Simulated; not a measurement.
# Si2Ca2I2, r2SCAN0: a self-consistent calculation at fixed positions

Program: an electronic-structure code (development build), plane waves with its own PAW datasets. The cell is a known structure type with other elements put in, at an estimated volume. It was generated, and needn't be a real material.

## Input

Lengths are in Å, energies in eV and positions fractional. Keys for the starting density, mixing and convergence are left out.

```yaml
crystal:
  lattice:
    - [4.897937, 0.0, 0.0]
    - [0.0, 4.897937, 0.0]
    - [0.0, 0.0, 8.39144]
  atoms:
    - { symbol: Si, position: [0.0, 0.5, 0.706] }
    - { symbol: Si, position: [0.5, 0.0, 0.294] }
    - { symbol: Ca, position: [0.0, 0.5, 0.169] }
    - { symbol: Ca, position: [0.5, 0.0, 0.831] }
    - { symbol: I, position: [0.0, 0.0, 0.0] }
    - { symbol: I, position: [0.5, 0.5, 0.0] }
kpoints:
  mp_grid: { grid: [2, 2, 1], shift: [0, 0, 0] }
magnetization:
  spin_polarized: false
scf:
  occupations: { method: fermi_dirac }
hamiltonian:
  pseudopotentials: { kind: paw }
  xc: r2scan0
basis:
  ecutwfc: 500
```

## Result

The hybrid ran on the mesh above. Its free energy and density were then corrected to a 4×4×2 mesh, by adding the change that an r2SCAN run showed between the two meshes.

- Free energy: -19972.6378 eV per cell, -3328.7730 eV per atom (its zero depends on the PAW datasets)
- Valence electrons: 62
- k-points at the start of the run: 3
- Spin: not polarised

Electrons near each atom are the smooth valence density's integral over a sphere (radii in Å: Si 1.40, Ca 1.40, I 1.40). The spheres may overlap, only waves up to 11 Å⁻¹ are summed, and the values aren't ionic charges.

| Atom | Electrons |
|---|---|
| Si 1 | 2.63 |
| Si 2 | 2.63 |
| Ca 3 | 8.55 |
| Ca 4 | 8.55 |
| I 5 | 15.36 |
| I 6 | 15.36 |

Long-wave Fourier components of the smooth valence density, as its integral over the cell times exp(-iG·r), in electrons:

| h k l | d, Å | Re | Im |
|---|---|---|---|
| 0 0 1 | 8.391 | 38.2 | 0.00 |
| 0 1 1 | 4.230 | 0.00 | 8.35 |
| 0 1 -1 | 4.230 | 0.00 | -8.35 |
| 1 0 1 | 4.230 | 0.00 | -8.35 |
| 1 0 -1 | 4.230 | 0.00 | 8.35 |
| 0 0 2 | 4.196 | 15.0 | 0.00 |
| 1 1 0 | 3.463 | 7.73 | 0.00 |
| 1 -1 0 | 3.463 | 7.73 | 0.00 |
| 1 1 1 | 3.201 | 16.0 | 0.00 |
| 1 1 -1 | 3.201 | 16.0 | 0.00 |
| 1 -1 1 | 3.201 | 16.0 | 0.00 |
| 1 -1 -1 | 3.201 | 16.0 | 0.00 |
| 0 1 2 | 3.186 | 0.00 | 11.2 |
| 0 1 -2 | 3.186 | 0.00 | -11.2 |

This state isn't known to be the ground state.
